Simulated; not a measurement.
# Cd2Tm2, PBE: a self-consistent calculation at fixed positions

Program: an electronic-structure code (development build), plane waves with its own PAW datasets. The cell matches entry 1524774 of the Crystallography Open Database, at 1.024 times its volume per atom.

## Input

Lengths are in Å, energies in eV and positions fractional. Keys for the starting density, mixing and convergence are left out.

```yaml
crystal:
  lattice:
    - [3.67450466, 3.67450466, 0.0]
    - [0.0, 3.67450466, 3.67450466]
    - [3.67450466, 0.0, 3.67450466]
  atoms:
    - { symbol: Cd, position: [0.0, 0.0, 0.0], spin: 0.0 }
    - { symbol: Cd, position: [0.5, 0.5, 0.5], spin: 0.0 }
    - { symbol: Tm, position: [0.25, 0.25, 0.25], spin: 2.0 }
    - { symbol: Tm, position: [0.75, 0.75, 0.75], spin: -2.0 }
kpoints:
  mp_grid: { grid: [4, 4, 4], shift: [0.0, 0.0, 0.0] }
magnetization:
  spin_polarized: true
scf:
  occupations: { method: fermi_dirac, width: 0.104 }
hamiltonian:
  pseudopotentials: { kind: paw }
  xc: pbe
basis:
  ecutwfc: 420
```

## Result

- Free energy: -42333.6379 eV per cell, -10583.4095 eV per atom (its zero depends on the PAW datasets)
- Energy extrapolated to zero smearing: -42333.3956 eV per cell
- Valence electrons: 86
- k-points at the start of the run: 36 (the crystal's symmetry wasn't imposed)
- Spin: collinear
- Total spin moment of the cell: about 0.0 μB

Electrons near each atom are the smooth valence density's integral over a sphere (radii in Å: Cd 1.40, Tm 1.40). The spheres may overlap, only waves up to 11 Å⁻¹ are summed, and the values aren't ionic charges. The spin moments are the program's own, from other spheres that don't overlap.

| Atom | Electrons | Spin moment, μB |
|---|---|---|
| Cd 1 | 18.83 | 0.00 |
| Cd 2 | 18.83 | 0.00 |
| Tm 3 | 20.88 | 1.33 |
| Tm 4 | 20.88 | -1.33 |

Long-wave Fourier components of the smooth valence density, as its integral over the cell times exp(-iG·r), in electrons:

| h k l | d, Å | Re | Im |
|---|---|---|---|
| 1 1 0 | 3.675 | -4.50 | 0.00 |
| 0 1 1 | 3.675 | -4.50 | 0.00 |
| 1 0 1 | 3.675 | -4.50 | 0.00 |
| 0 1 -1 | 2.598 | 52.9 | 0.00 |
| 1 0 -1 | 2.598 | 52.9 | 0.00 |
| 1 2 1 | 2.598 | 52.9 | 0.00 |
| 2 1 1 | 2.598 | 52.9 | 0.00 |
| 1 1 2 | 2.598 | 52.9 | 0.00 |
| 1 -1 0 | 2.598 | 52.9 | 0.00 |
| 0 0 2 | 2.122 | -5.12 | 0.00 |
| 0 2 0 | 2.122 | -5.12 | 0.00 |
| 2 0 0 | 2.122 | -5.12 | 0.00 |
| 2 2 2 | 2.122 | -5.12 | 0.00 |
| 2 2 0 | 1.837 | 37.8 | 0.00 |

This state isn't known to be the ground state. An open f shell has many self-consistent states, and a run often ends in a higher one.
